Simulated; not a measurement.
# EuRh3B2, PBE: a self-consistent calculation at fixed positions

Program: an electronic-structure code (development build), plane waves with its own PAW datasets. The cell is disordered. It was generated, and needn't be a real material.

## Input

Lengths are in Å, energies in eV and positions fractional. Keys for the starting density, mixing and convergence are left out.

```yaml
crystal:
  lattice:
    - [3.491651, -0.203679, -0.010384]
    - [-0.489856, 4.390447, 0.176768]
    - [0.064936, 0.206828, 5.498197]
  atoms:
    - { symbol: Eu, position: [0.952627, 0.039033, 0.409006] }
    - { symbol: Rh, position: [0.49366, 0.231769, 0.907276] }
    - { symbol: Rh, position: [0.063544, 0.536623, 0.701418] }
    - { symbol: Rh, position: [0.340924, 0.71322, 0.088022] }
    - { symbol: B, position: [0.788637, 0.481016, 0.1835] }
    - { symbol: B, position: [0.54632, 0.518866, 0.467466] }
kpoints:
  mp_grid: { grid: [5, 4, 4], shift: [0.0, 0.0, 0.0] }
magnetization:
  spin_polarized: false
scf:
  occupations: { method: fermi_dirac }
  lower_state_search: "off"
hamiltonian:
  pseudopotentials: { kind: paw }
  xc: pbe
basis:
  ecutwfc: 420
```

## Result

- Free energy: -28279.8838 eV per cell, -4713.3140 eV per atom (its zero depends on the PAW datasets)
- Energy extrapolated to zero smearing: -28279.5016 eV per cell
- Valence electrons: 74
- k-points at the start of the run: 42
- Spin: not polarised

Electrons near each atom are the smooth valence density's integral over a sphere (radii in Å: Eu 1.40, Rh 1.40, B 1.15). The spheres may overlap, only waves up to 11 Å⁻¹ are summed, and the values aren't ionic charges.

| Atom | Electrons |
|---|---|
| Eu 1 | 15.04 |
| Rh 2 | 16.60 |
| Rh 3 | 16.70 |
| Rh 4 | 16.77 |
| B 5 | 3.22 |
| B 6 | 2.97 |

Long-wave Fourier components of the smooth valence density, as its integral over the cell times exp(-iG·r), in electrons:

| h k l | d, Å | Re | Im |
|---|---|---|---|
| 0 0 1 | 5.486 | 7.19 | 4.11 |
| 0 1 0 | 4.345 | -6.65 | -0.26 |
| 0 1 1 | 3.543 | 2.91 | -11.8 |
| 1 0 0 | 3.447 | 1.86 | -9.75 |
| 0 1 -1 | 3.283 | -13.4 | 13.2 |
| 1 -1 0 | 2.955 | -9.62 | 2.29 |
| 1 0 1 | 2.945 | -20.5 | -7.28 |
| 1 0 -1 | 2.893 | -24.7 | -10.2 |
| 0 0 2 | 2.743 | 4.16 | 2.15 |
| 1 -1 -1 | 2.642 | -19.3 | 3.08 |
| 1 -1 1 | 2.563 | -1.91 | -15.5 |
| 1 1 0 | 2.502 | 8.59 | 10.2 |
| 0 1 2 | 2.406 | 27.1 | 12.6 |
| 1 1 1 | 2.329 | -10.4 | -12.4 |

This state isn't known to be the ground state.
